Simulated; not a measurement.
# Ba, a composed functional: a self-consistent calculation at fixed positions

Program: an electronic-structure code (development build), plane waves with its own PAW datasets. The system is an isolated atom, molecule or cluster in a periodic box.

## Input

Lengths are in Å, energies in eV and positions fractional. Keys for the starting density, mixing and convergence are left out.

```yaml
crystal:
  lattice:
    - [9.465572, 0.0, 0.0]
    - [0.0, 11.057438, 0.0]
    - [0.0, 0.0, 10.614926]
  atoms:
    - { symbol: Ba, position: [0.648832, 0.129332, 0.348668] }
kpoints:
  mp_grid: { grid: [1, 1, 1], shift: [0.0, 0.0, 0.0] }
magnetization:
  spin_polarized: false
scf:
  occupations: { method: fermi_dirac }
  lower_state_search: "off"
hamiltonian:
  pseudopotentials: { kind: paw }
  xc: { exchange: rpw86, correlation: none }
basis:
  ecutwfc: 420
```

## Result

- Free energy: -5922.2553 eV per cell, -5922.2553 eV per atom (its zero depends on the PAW datasets)
- Energy extrapolated to zero smearing: -5922.2522 eV per cell
- Valence electrons: 10
- k-points at the start of the run: 1
- Spin: not polarised

Electrons near each atom are the smooth valence density's integral over a sphere (radii in Å: Ba 1.40). The spheres may overlap, only waves up to 11 Å⁻¹ are summed, and the values aren't ionic charges.

| Atom | Electrons |
|---|---|
| Ba 1 | 7.13 |

Long-wave Fourier components of the smooth valence density, as its integral over the cell times exp(-iG·r), in electrons:

| h k l | d, Å | Re | Im |
|---|---|---|---|
| 0 1 0 | 11.057 | 6.08 | -6.42 |
| 0 0 1 | 10.615 | -5.08 | -7.12 |
| 1 0 0 | 9.466 | -5.02 | 6.80 |
| 0 1 1 | 7.657 | -7.80 | -1.08 |
| 0 1 -1 | 7.657 | 1.51 | 7.72 |
| 1 1 0 | 7.191 | 1.34 | 7.51 |
| 1 -1 0 | 7.191 | -7.57 | 0.93 |
| 1 0 1 | 7.065 | 7.57 | 0.12 |
| 1 0 -1 | 7.065 | -2.35 | -7.19 |
| 1 1 1 | 5.953 | 4.83 | -4.94 |
| 1 1 -1 | 5.953 | -6.24 | -2.96 |
| 1 -1 1 | 5.953 | 4.67 | 5.09 |
| 1 -1 -1 | 5.953 | 3.30 | -6.07 |
| 0 2 0 | 5.529 | -0.36 | -6.61 |

This state isn't known to be the ground state.
